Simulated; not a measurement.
# F6IrCs, r2SCAN: a self-consistent calculation at fixed positions

Program: an electronic-structure code (development build), plane waves with its own PAW datasets. The cell is a known structure type with other elements put in, at an estimated volume. It was generated, and needn't be a real material.

## Input

Lengths are in Å, energies in eV and positions fractional. Keys for the starting density, mixing and convergence are left out.

```yaml
crystal:
  lattice:
    - [3.925475, 2.266378, 2.712622]
    - [-3.925475, 2.266378, 2.712622]
    - [0.0, -4.532747, 2.712622]
  atoms:
    - { symbol: F, position: [0.1926, 0.9201, 0.2905] }
    - { symbol: F, position: [0.2905, 0.1926, 0.9201] }
    - { symbol: F, position: [0.9201, 0.2905, 0.1926] }
    - { symbol: F, position: [0.8074, 0.0799, 0.7095] }
    - { symbol: F, position: [0.7095, 0.8074, 0.0799] }
    - { symbol: F, position: [0.0799, 0.7095, 0.8074] }
    - { symbol: Ir, position: [0.0, 0.0, 0.0] }
    - { symbol: Cs, position: [0.5, 0.5, 0.5] }
kpoints:
  mp_grid: { grid: [4, 4, 4], shift: [0.5, 0.5, 0.5] }
magnetization:
  spin_polarized: false
scf:
  occupations: { method: gaussian, width: 0.1074 }
  lower_state_search: "off"
hamiltonian:
  pseudopotentials: { kind: paw }
  xc: r2scan
basis:
  ecutwfc: 500
```

## Result

- Free energy: -22492.3671 eV per cell, -2811.5459 eV per atom (its zero depends on the PAW datasets)
- Energy extrapolated to zero smearing: -22492.3003 eV per cell
- Valence electrons: 68
- k-points at the start of the run: 12
- Spin: not polarised

Electrons near each atom are the smooth valence density's integral over a sphere (radii in Å: F 0.96, Ir 1.40, Cs 1.40). The spheres may overlap, only waves up to 11 Å⁻¹ are summed, and the values aren't ionic charges.

| Atom | Electrons |
|---|---|
| F 1 | 6.75 |
| F 2 | 6.75 |
| F 3 | 6.75 |
| F 4 | 6.75 |
| F 5 | 6.75 |
| F 6 | 6.75 |
| Ir 7 | 17.17 |
| Cs 8 | 6.69 |

Long-wave Fourier components of the smooth valence density, as its integral over the cell times exp(-iG·r), in electrons:

| h k l | d, Å | Re | Im |
|---|---|---|---|
| 0 0 1 | 5.218 | 20.3 | 0.00 |
| 0 1 0 | 5.218 | 20.3 | 0.00 |
| 1 0 0 | 5.218 | 20.3 | 0.00 |
| 0 1 -1 | 3.925 | 16.2 | 0.00 |
| 1 0 -1 | 3.925 | 16.2 | 0.00 |
| 1 -1 0 | 3.925 | 16.2 | 0.00 |
| 1 1 0 | 3.491 | 14.9 | 0.00 |
| 0 1 1 | 3.491 | 14.9 | 0.00 |
| 1 0 1 | 3.491 | 14.9 | 0.00 |
| 1 1 -1 | 3.137 | 12.4 | 0.00 |
| 1 -1 1 | 3.137 | 12.4 | 0.00 |
| 1 -1 -1 | 3.137 | 12.4 | 0.00 |
| 1 1 1 | 2.713 | -19.0 | 0.00 |
| 0 0 2 | 2.609 | -0.44 | 0.00 |

This state isn't known to be the ground state.
